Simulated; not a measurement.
# S6P2N2, r2SCANh: a self-consistent calculation at fixed positions

Program: an electronic-structure code (development build), plane waves with its own PAW datasets. The cell is a known structure type with other elements put in, then strained and with its atoms displaced. It was generated, and needn't be a real material.

## Input

Lengths are in Å, energies in eV and positions fractional. Keys for the starting density, mixing and convergence are left out.

```yaml
crystal:
  lattice:
    - [6.056172, 0.004436, 0.019239]
    - [-2.95079, 5.287625, -0.023057]
    - [-1.847893, -1.911136, 6.250099]
  atoms:
    - { symbol: S, position: [0.103359, 0.353196, 0.220275] }
    - { symbol: S, position: [0.89126, 0.65334, 0.789361] }
    - { symbol: S, position: [0.280755, 0.255665, 0.731865] }
    - { symbol: S, position: [0.688319, 0.748456, 0.251924] }
    - { symbol: S, position: [0.491372, 0.135981, 0.28651] }
    - { symbol: S, position: [0.498148, 0.850835, 0.699573] }
    - { symbol: P, position: [0.440018, 0.416001, 0.35027] }
    - { symbol: P, position: [0.553999, 0.558264, 0.653858] }
    - { symbol: "N", position: [0.891381, 0.243863, 0.658188] }
    - { symbol: "N", position: [0.132928, 0.773322, 0.360577] }
kpoints:
  mp_grid: { grid: [2, 2, 2], shift: [0, 0, 0] }
magnetization:
  spin_polarized: false
scf:
  occupations: { method: fermi_dirac, width: 0.0444 }
hamiltonian:
  pseudopotentials: { kind: paw }
  xc: r2scanh
basis:
  ecutwfc: 500
```

## Result

The hybrid ran on the mesh above. Its free energy and density were then corrected to a 4×4×3 mesh, by adding the change that an r2SCAN run showed between the two meshes.

- Free energy: -7707.2382 eV per cell, -770.7238 eV per atom (its zero depends on the PAW datasets)
- Valence electrons: 56
- k-points at the start of the run: 8
- Spin: not polarised

Electrons near each atom are the smooth valence density's integral over a sphere (radii in Å: S 1.32, P 1.39, N 1.02). The spheres may overlap, only waves up to 11 Å⁻¹ are summed, and the values aren't ionic charges.

| Atom | Electrons |
|---|---|
| S 1 | 5.59 |
| S 2 | 5.69 |
| S 3 | 5.28 |
| S 4 | 5.12 |
| S 5 | 5.41 |
| S 6 | 5.30 |
| P 7 | 6.42 |
| P 8 | 6.60 |
| N 9 | 4.15 |
| N 10 | 4.10 |

Long-wave Fourier components of the smooth valence density, as its integral over the cell times exp(-iG·r), in electrons:

| h k l | d, Å | Re | Im |
|---|---|---|---|
| 0 0 1 | 6.251 | -10.9 | 0.16 |
| 1 -1 0 | 5.197 | 5.12 | 0.72 |
| 0 1 0 | 5.055 | -5.23 | -0.20 |
| 1 0 0 | 4.903 | -4.24 | -0.93 |
| 1 0 -1 | 4.841 | 7.52 | 0.01 |
| 0 1 -1 | 4.658 | 0.46 | 1.07 |
| 1 -1 -1 | 4.199 | 2.15 | -0.59 |
| 1 -1 1 | 3.821 | -1.06 | 0.48 |
| 0 1 1 | 3.464 | 0.53 | -0.51 |
| 1 0 1 | 3.302 | -1.32 | 1.85 |
| 1 0 -2 | 3.246 | -1.43 | -0.72 |
| 0 0 2 | 3.126 | -17.6 | -0.34 |
| 0 1 -2 | 3.098 | 6.00 | 0.59 |
| 1 1 -1 | 3.059 | -10.7 | 0.00 |

This state isn't known to be the ground state.
